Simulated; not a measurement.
# MnSnIr, a composed functional: a self-consistent calculation at fixed positions

Program: an electronic-structure code (development build), plane waves with its own PAW datasets. The cell matches entry 1522487 of the Crystallography Open Database, at 1.036 times its volume per atom.

## Input

Lengths are in Å, energies in eV and positions fractional. Keys for the starting density, mixing and convergence are left out.

```yaml
crystal:
  lattice:
    - [0.0, 3.127955, 3.127955]
    - [3.127955, 0.0, 3.127955]
    - [3.127955, 3.127955, 0.0]
  atoms:
    - { symbol: Mn, position: [0.0, 0.0, 0.0] }
    - { symbol: Sn, position: [0.25, 0.25, 0.25] }
    - { symbol: Ir, position: [0.5, 0.5, 0.5] }
kpoints:
  mp_grid: { grid: [5, 5, 5], shift: [0.0, 0.0, 0.0] }
magnetization:
  spin_polarized: false
scf:
  occupations: { method: fermi_dirac }
  lower_state_search: "off"
hamiltonian:
  pseudopotentials: { kind: paw }
  xc: { exchange: b88, correlation: pbe }
basis:
  ecutwfc: 420
```

## Result

- Free energy: -21922.2460 eV per cell, -7307.4153 eV per atom (its zero depends on the PAW datasets)
- Energy extrapolated to zero smearing: -21922.1070 eV per cell
- Valence electrons: 46
- k-points at the start of the run: 10
- Spin: not polarised

Electrons near each atom are the smooth valence density's integral over a sphere (radii in Å: Mn 1.40, Sn 1.40, Ir 1.40). The spheres may overlap, only waves up to 11 Å⁻¹ are summed, and the values aren't ionic charges.

| Atom | Electrons |
|---|---|
| Mn 1 | 14.17 |
| Sn 2 | 12.52 |
| Ir 3 | 15.80 |

Long-wave Fourier components of the smooth valence density, as its integral over the cell times exp(-iG·r), in electrons:

| h k l | d, Å | Re | Im |
|---|---|---|---|
| 0 1 0 | 3.612 | -0.18 | -9.34 |
| 1 0 0 | 3.612 | -0.18 | -9.34 |
| 0 0 1 | 3.612 | -0.18 | -9.34 |
| 1 1 1 | 3.612 | -0.18 | 9.34 |
| 0 1 1 | 3.128 | 12.5 | 0.00 |
| 1 0 1 | 3.128 | 12.5 | 0.00 |
| 1 1 0 | 3.128 | 12.5 | 0.00 |
| 0 1 -1 | 2.212 | 21.0 | 0.00 |
| 1 0 -1 | 2.212 | 21.0 | 0.00 |
| 1 1 2 | 2.212 | 21.0 | 0.00 |
| 1 2 1 | 2.212 | 21.0 | 0.00 |
| 1 -1 0 | 2.212 | 21.0 | 0.00 |
| 2 1 1 | 2.212 | 21.0 | 0.00 |
| 0 1 2 | 1.886 | 2.01 | 4.73 |

This state isn't known to be the ground state.
